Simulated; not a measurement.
# PbS, PBE: a self-consistent calculation at fixed positions

Program: an electronic-structure code (development build), plane waves with its own PAW datasets. The system is an isolated atom, molecule or cluster in a periodic box.

## Input

Lengths are in Å, energies in eV and positions fractional. Keys for the starting density, mixing and convergence are left out.

```yaml
crystal:
  lattice:
    - [9.760176, 0.0, 0.0]
    - [0.0, 11.302575, 0.0]
    - [0.0, 0.0, 9.668685]
  atoms:
    - { symbol: Pb, position: [0.808293, 0.921352, 0.230934] }
    - { symbol: S, position: [0.821968, 0.101807, 0.45143] }
kpoints:
  mp_grid: { grid: [1, 1, 1], shift: [0.0, 0.0, 0.0] }
magnetization:
  spin_polarized: false
scf:
  occupations: { method: fermi_dirac }
  lower_state_search: "off"
hamiltonian:
  pseudopotentials: { kind: paw }
  xc: pbe
basis:
  ecutwfc: 420
```

## Result

- Free energy: -12805.8081 eV per cell, -6402.9041 eV per atom (its zero depends on the PAW datasets)
- Energy extrapolated to zero smearing: -12805.8017 eV per cell
- Valence electrons: 20
- k-points at the start of the run: 1
- Spin: not polarised

Electrons near each atom are the smooth valence density's integral over a sphere (radii in Å: Pb 1.40, S 1.32). The spheres may overlap, only waves up to 11 Å⁻¹ are summed, and the values aren't ionic charges.

| Atom | Electrons |
|---|---|
| Pb 1 | 11.76 |
| S 2 | 4.89 |

Long-wave Fourier components of the smooth valence density, as its integral over the cell times exp(-iG·r), in electrons:

| h k l | d, Å | Re | Im |
|---|---|---|---|
| 0 1 0 | 11.303 | 16.2 | 2.50 |
| 1 0 0 | 9.760 | 7.10 | 17.1 |
| 0 0 1 | 9.669 | -4.14 | -14.3 |
| 1 1 0 | 7.387 | 3.33 | 14.5 |
| 1 -1 0 | 7.387 | 8.16 | 13.3 |
| 0 1 1 | 7.347 | 1.58 | -8.08 |
| 0 1 -1 | 7.347 | -7.62 | 15.7 |
| 1 0 1 | 6.869 | 10.7 | -8.22 |
| 1 0 -1 | 6.869 | -14.2 | 1.66 |
| 1 1 1 | 5.870 | 7.42 | -0.89 |
| 1 1 -1 | 5.870 | -16.3 | -0.96 |
| 1 -1 1 | 5.870 | 10.7 | -12.1 |
| 1 -1 -1 | 5.870 | -6.97 | 4.36 |
| 0 2 0 | 5.651 | 7.63 | 4.61 |

This state isn't known to be the ground state.
